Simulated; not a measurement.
# Th8Ag4, PBE: a self-consistent calculation at fixed positions

Program: an electronic-structure code (development build), plane waves with its own PAW datasets. The cell is a known structure type with other elements put in, at an estimated volume. It was generated, and needn't be a real material.

## Input

Lengths are in Å, energies in eV and positions fractional. Keys for the starting density, mixing and convergence are left out.

```yaml
crystal:
  lattice:
    - [7.432837, 0.0, 0.0]
    - [0.0, 5.427609, 0.0]
    - [0.0, 0.0, 10.114715]
  atoms:
    - { symbol: Th, position: [0.1693, 0.25, 0.0672] }
    - { symbol: Th, position: [0.3307, 0.75, 0.5672] }
    - { symbol: Th, position: [0.6693, 0.25, 0.4328] }
    - { symbol: Th, position: [0.8307, 0.75, 0.9328] }
    - { symbol: Th, position: [0.0318, 0.25, 0.6991] }
    - { symbol: Th, position: [0.4682, 0.75, 0.1991] }
    - { symbol: Th, position: [0.5318, 0.25, 0.8009] }
    - { symbol: Th, position: [0.9682, 0.75, 0.3009] }
    - { symbol: Ag, position: [0.2271, 0.25, 0.3888] }
    - { symbol: Ag, position: [0.2729, 0.75, 0.8888] }
    - { symbol: Ag, position: [0.7271, 0.25, 0.1112] }
    - { symbol: Ag, position: [0.7729, 0.75, 0.6112] }
kpoints:
  mp_grid: { grid: [3, 4, 2], shift: [0.5, 0.0, 0.5] }
magnetization:
  spin_polarized: false
scf:
  occupations: { method: fermi_dirac }
  lower_state_search: "off"
hamiltonian:
  pseudopotentials: { kind: paw }
  xc: pbe
basis:
  ecutwfc: 420
```

## Result

- Free energy: -136229.1557 eV per cell, -11352.4296 eV per atom (its zero depends on the PAW datasets)
- Energy extrapolated to zero smearing: -136228.7981 eV per cell
- Valence electrons: 172
- k-points at the start of the run: 6
- Spin: not polarised

Electrons near each atom are the smooth valence density's integral over a sphere (radii in Å: Th 1.40, Ag 1.40). The spheres may overlap, only waves up to 11 Å⁻¹ are summed, and the values aren't ionic charges.

| Atom | Electrons |
|---|---|
| Th 1 | 8.44 |
| Th 2 | 8.44 |
| Th 3 | 8.44 |
| Th 4 | 8.44 |
| Th 5 | 8.42 |
| Th 6 | 8.42 |
| Th 7 | 8.42 |
| Th 8 | 8.42 |
| Ag 9 | 18.02 |
| Ag 10 | 18.02 |
| Ag 11 | 18.02 |
| Ag 12 | 18.02 |

Long-wave Fourier components of the smooth valence density, as the integral over the cell of the density times exp(-iG·r), in electrons:

| h k l | d, Å | Re | Im |
|---|---|---|---|
| 1 0 1 | 5.989 | -2.72 | 0.00 |
| 1 0 -1 | 5.989 | -2.72 | 0.00 |
| 0 0 2 | 5.057 | 6.99 | 0.00 |
| 0 1 1 | 4.783 | -25.4 | 0.00 |
| 0 1 -1 | 4.783 | 25.4 | 0.00 |
| 1 0 2 | 4.181 | 39.9 | 0.00 |
| 1 0 -2 | 4.181 | -39.9 | 0.00 |
| 1 1 1 | 4.022 | 27.8 | 0.00 |
| 1 1 -1 | 4.022 | 27.8 | 0.00 |
| 1 -1 1 | 4.022 | -27.8 | 0.00 |
| 1 -1 -1 | 4.022 | -27.8 | 0.00 |
| 2 0 0 | 3.716 | -47.0 | 0.00 |
| 2 0 1 | 3.488 | -9.79 | 0.00 |
| 2 0 -1 | 3.488 | 9.79 | 0.00 |

This state isn't known to be the ground state.
